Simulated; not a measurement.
# Ca2Br4O8, PBE: a self-consistent calculation at fixed positions

Program: an electronic-structure code (development build), plane waves with its own PAW datasets. The cell is a known structure type with other elements put in, then strained and with its atoms displaced. It was generated, and needn't be a real material.

## Input

Lengths are in Å, energies in eV and positions fractional. Keys for the starting density, mixing and convergence are left out.

```yaml
crystal:
  lattice:
    - [5.968168, -0.008684, -0.007199]
    - [2.99361, -6.500805, -0.007119]
    - [0.007195, -0.003207, -5.918285]
  atoms:
    - { symbol: Ca, position: [0.252365, 0.485122, 0.751149] }
    - { symbol: Ca, position: [0.769011, 0.486572, 0.234489] }
    - { symbol: Br, position: [0.58379, 0.838529, 0.751831] }
    - { symbol: Br, position: [0.907976, 0.178879, 0.736542] }
    - { symbol: Br, position: [0.419799, 0.163095, 0.263304] }
    - { symbol: Br, position: [0.103866, 0.829251, 0.215674] }
    - { symbol: O, position: [0.498792, 0.67277, 0.898425] }
    - { symbol: O, position: [0.01431, 0.301777, 0.917056] }
    - { symbol: O, position: [0.686811, 0.295291, 0.565411] }
    - { symbol: O, position: [0.81721, 0.704244, 0.574327] }
    - { symbol: O, position: [0.555176, 0.290452, 0.09003] }
    - { symbol: O, position: [0.981268, 0.695755, 0.132901] }
    - { symbol: O, position: [0.295797, 0.705478, 0.408611] }
    - { symbol: O, position: [0.198054, 0.303715, 0.410978] }
kpoints:
  mp_grid: { grid: [4, 3, 3], shift: [0.0, 0.0, 0.5] }
magnetization:
  spin_polarized: false
scf:
  occupations: { method: fermi_dirac }
  lower_state_search: "off"
hamiltonian:
  pseudopotentials: { kind: paw }
  xc: pbe
basis:
  ecutwfc: 420
```

## Result

- Free energy: -19293.1629 eV per cell, -1378.0831 eV per atom (its zero depends on the PAW datasets)
- Energy extrapolated to zero smearing: -19293.1621 eV per cell
- Valence electrons: 96
- k-points at the start of the run: 19
- Spin: not polarised

Electrons near each atom are the smooth valence density's integral over a sphere (radii in Å: Ca 1.40, Br 1.40, O 0.95). The spheres may overlap, only waves up to 11 Å⁻¹ are summed, and the values aren't ionic charges.

| Atom | Electrons |
|---|---|
| Ca 1 | 8.33 |
| Ca 2 | 8.41 |
| Br 3 | 7.22 |
| Br 4 | 7.75 |
| Br 5 | 7.61 |
| Br 6 | 8.47 |
| O 7 | 5.71 |
| O 8 | 5.77 |
| O 9 | 5.84 |
| O 10 | 5.71 |
| O 11 | 5.65 |
| O 12 | 5.99 |
| O 13 | 5.84 |
| O 14 | 5.90 |

Long-wave Fourier components of the smooth valence density, as its integral over the cell times exp(-iG·r), in electrons:

| h k l | d, Å | Re | Im |
|---|---|---|---|
| 0 1 0 | 6.496 | -20.3 | -2.00 |
| 0 0 1 | 5.918 | -0.57 | -2.20 |
| 1 1 0 | 5.429 | 0.37 | 0.50 |
| 1 0 0 | 5.417 | 0.88 | 1.39 |
| 0 1 1 | 4.377 | -0.17 | -0.06 |
| 0 1 -1 | 4.373 | -1.81 | -0.17 |
| 1 1 1 | 4.006 | 5.58 | -2.82 |
| 1 0 1 | 3.999 | -2.09 | -0.95 |
| 1 1 -1 | 3.996 | -2.30 | -2.11 |
| 1 0 -1 | 3.993 | 2.35 | 3.60 |
| 1 2 0 | 3.510 | -0.35 | -0.07 |
| 1 -1 0 | 3.500 | -2.59 | -1.01 |
| 0 2 0 | 3.248 | -23.7 | 0.95 |
| 1 2 1 | 3.022 | 21.6 | 3.57 |

This state isn't known to be the ground state.
